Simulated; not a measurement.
# AlP, r2SCAN: a self-consistent calculation at fixed positions

Program: an electronic-structure code (development build), plane waves with its own PAW datasets. The cell is a known structure type with other elements put in, at an estimated volume, with no exact symmetry. It was generated, and needn't be a real material.

## Input

Lengths are in Å, energies in eV and positions fractional. Keys for the starting density, mixing and convergence are left out.

```yaml
crystal:
  lattice:
    - [0.0235234, 2.76388843, 2.75046963]
    - [2.80707081, -0.0023471, 2.77633915]
    - [2.79509919, 2.77778634, 0.0096255]
  atoms:
    - { symbol: Al, position: [0.996896, 0.019748, 0.988311] }
    - { symbol: P, position: [0.293908, 0.232039, 0.263103] }
kpoints:
  mp_grid: { grid: [6, 6, 6], shift: [0.0, 0.5, 0.0] }
magnetization:
  spin_polarized: false
scf:
  occupations: { method: gaussian, width: 0.159 }
  lower_state_search: "off"
hamiltonian:
  pseudopotentials: { kind: paw }
  xc: r2scan
basis:
  ecutwfc: 500
```

## Result

- Free energy: -1300.8301 eV per cell, -650.4150 eV per atom (its zero depends on the PAW datasets)
- Energy extrapolated to zero smearing: -1300.8301 eV per cell
- Valence electrons: 8
- k-points at the start of the run: 108
- Spin: not polarised

Electrons near each atom are the smooth valence density's integral over a sphere (radii in Å: Al 1.40, P 1.39). The spheres may overlap, only waves up to 11 Å⁻¹ are summed, and the values aren't ionic charges.

| Atom | Electrons |
|---|---|
| Al 1 | 2.24 |
| P 2 | 4.75 |

Long-wave Fourier components of the smooth valence density, as the integral over the cell of the density times exp(-iG·r), in electrons:

| h k l | d, Å | Re | Im |
|---|---|---|---|
| 0 1 0 | 3.218 | 0.85 | -2.21 |
| 1 1 1 | 3.214 | 1.13 | 2.06 |
| 0 0 1 | 3.199 | 0.41 | -2.10 |
| 1 0 0 | 3.178 | -0.01 | -2.04 |
| 0 1 1 | 2.789 | -1.21 | -0.07 |
| 1 0 1 | 2.772 | -1.09 | 0.57 |
| 1 1 0 | 2.758 | -1.16 | 0.21 |
| 1 2 1 | 1.974 | 0.20 | -0.03 |
| 1 1 2 | 1.970 | 0.12 | -0.07 |
| 1 -1 0 | 1.962 | 0.08 | -0.09 |
| 0 1 -1 | 1.961 | 0.12 | 0.06 |
| 2 1 1 | 1.950 | 0.05 | -0.09 |
| 1 0 -1 | 1.949 | 0.00 | -0.02 |
| 1 2 2 | 1.686 | -0.16 | 0.15 |

This state isn't known to be the ground state.
